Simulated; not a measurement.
# ZrH2Nd4Bi4, PBE: a self-consistent calculation at fixed positions

Program: an electronic-structure code (development build), plane waves with its own PAW datasets. The cell is a stack of two films. It was generated, and needn't be a real material.

## Input

Lengths are in Å, energies in eV and positions fractional. Keys for the starting density, mixing and convergence are left out.

```yaml
crystal:
  lattice:
    - [3.971558, -0.027623, 0.001965]
    - [1.307013, 3.647686, 0.021639]
    - [0.010447, 0.121244, 20.95004]
  atoms:
    - { symbol: Zr, position: [0.474632, 0.339302, 0.024873] }
    - { symbol: H, position: [0.95103, 0.35981, 0.071347] }
    - { symbol: H, position: [0.463759, 0.850279, 0.073931] }
    - { symbol: Nd, position: [0.877838, 0.748579, 0.264467] }
    - { symbol: Nd, position: [0.532068, 0.413328, 0.485866] }
    - { symbol: Nd, position: [0.212689, 0.095429, 0.704919] }
    - { symbol: Nd, position: [0.867407, 0.753784, 0.925482] }
    - { symbol: Bi, position: [0.535795, 0.424275, 0.153393] }
    - { symbol: Bi, position: [0.196829, 0.082226, 0.372608] }
    - { symbol: Bi, position: [0.881546, 0.752653, 0.593478] }
    - { symbol: Bi, position: [0.545471, 0.417919, 0.813049] }
kpoints:
  mp_grid: { grid: [5, 5, 1], shift: [0.0, 0.0, 0.5] }
magnetization:
  spin_polarized: false
scf:
  occupations: { method: methfessel_paxton, width: 0.0251 }
  lower_state_search: "off"
hamiltonian:
  pseudopotentials: { kind: paw }
  xc: pbe
basis:
  ecutwfc: 420
```

## Result

- Free energy: -83120.1044 eV per cell, -7556.3731 eV per atom (its zero depends on the PAW datasets)
- Energy extrapolated to zero smearing: -83120.1043 eV per cell
- Valence electrons: 130
- k-points at the start of the run: 13
- Spin: not polarised

Electrons near each atom are the smooth valence density's integral over a sphere (radii in Å: Zr 1.40, H 0.66, Nd 1.40, Bi 1.40). The spheres may overlap, only waves up to 11 Å⁻¹ are summed, and the values aren't ionic charges.

| Atom | Electrons |
|---|---|
| Zr 1 | 10.02 |
| H 2 | 0.61 |
| H 3 | 0.61 |
| Nd 4 | 11.52 |
| Nd 5 | 11.50 |
| Nd 6 | 11.51 |
| Nd 7 | 11.56 |
| Bi 8 | 12.92 |
| Bi 9 | 12.96 |
| Bi 10 | 12.96 |
| Bi 11 | 12.95 |

Long-wave Fourier components of the smooth valence density, as its integral over the cell times exp(-iG·r), in electrons:

| h k l | d, Å | Re | Im |
|---|---|---|---|
| 0 0 1 | 20.949 | -1.53 | 0.86 |
| 0 0 2 | 10.475 | -1.21 | 1.06 |
| 0 0 3 | 6.983 | -0.49 | 1.54 |
| 0 0 4 | 5.237 | -1.43 | -1.02 |
| 0 0 5 | 4.190 | 5.28 | 5.43 |
| 1 0 0 | 3.748 | -10.4 | 6.66 |
| 1 0 -1 | 3.691 | -11.9 | 6.47 |
| 1 0 1 | 3.688 | -12.7 | 8.62 |
| 0 1 0 | 3.656 | -12.3 | -2.93 |
| 0 1 1 | 3.609 | -12.9 | -1.94 |
| 0 1 -1 | 3.595 | -12.0 | -4.19 |
| 1 0 -2 | 3.532 | -10.4 | 1.28 |
| 1 0 2 | 3.526 | -1.75 | 9.04 |
| 0 0 6 | 3.491 | 3.31 | 1.62 |

This state isn't known to be the ground state.
